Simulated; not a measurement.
# CrAs, HSE06: a self-consistent calculation at fixed positions

Program: an electronic-structure code (development build), plane waves with its own PAW datasets. The cell is a known structure type with other elements put in, at an estimated volume. It was generated, and needn't be a real material.

## Input

Lengths are in Å, energies in eV and positions fractional. Keys for the starting density, mixing and convergence are left out.

```yaml
crystal:
  lattice:
    - [0.0, 2.728358, 2.728358]
    - [2.728358, 0.0, 2.728358]
    - [2.728358, 2.728358, 0.0]
  atoms:
    - { symbol: Cr, position: [0.0, 0.0, 0.0], spin: 3.0 }
    - { symbol: As, position: [0.25, 0.25, 0.25] }
kpoints:
  mp_grid: { grid: [3, 3, 3], shift: [0, 0, 0] }
magnetization:
  spin_polarized: true
scf:
  occupations: { method: fermi_dirac }
hamiltonian:
  pseudopotentials: { kind: paw }
  xc: hse06
basis:
  ecutwfc: 420
```

## Result

The hybrid ran on the mesh above. Its free energy and density were then corrected to a 6×6×6 mesh, by adding the change that a PBE run showed between the two meshes.

- Free energy: -8233.7100 eV per cell, -4116.8550 eV per atom (its zero depends on the PAW datasets)
- Valence electrons: 29
- k-points at the start of the run: 4
- Spin: collinear
- Total spin moment of the cell: about 2.8 μB

Electrons near each atom are the smooth valence density's integral over a sphere (radii in Å: Cr 1.40, As 1.40). The spheres may overlap, only waves up to 11 Å⁻¹ are summed, and the values aren't ionic charges. The spin moments are the program's own, from other spheres that don't overlap.

| Atom | Electrons | Spin moment, μB |
|---|---|---|
| Cr 1 | 13.45 | 3.09 |
| As 2 | 14.47 | -0.33 |

Long-wave Fourier components of the smooth valence density, as the integral over the cell of the density times exp(-iG·r), in electrons:

| h k l | d, Å | Re | Im |
|---|---|---|---|
| 0 0 1 | 3.150 | 9.64 | -10.4 |
| 0 1 0 | 3.150 | 9.64 | -10.4 |
| 1 0 0 | 3.150 | 9.64 | -10.4 |
| 1 1 1 | 3.150 | 9.64 | 10.4 |
| 0 1 1 | 2.728 | -0.64 | 0.00 |
| 1 0 1 | 2.728 | -0.64 | 0.00 |
| 1 1 0 | 2.728 | -0.64 | 0.00 |
| 0 1 -1 | 1.929 | 13.3 | 0.00 |
| 1 0 -1 | 1.929 | 13.3 | 0.00 |
| 1 1 2 | 1.929 | 13.3 | 0.00 |
| 1 2 1 | 1.929 | 13.3 | 0.00 |
| 1 -1 0 | 1.929 | 13.3 | 0.00 |
| 2 1 1 | 1.929 | 13.3 | 0.00 |
| 0 1 2 | 1.645 | 5.20 | 5.66 |

This state isn't known to be the ground state. The atoms' spin moments are those before the correction to the finer mesh.
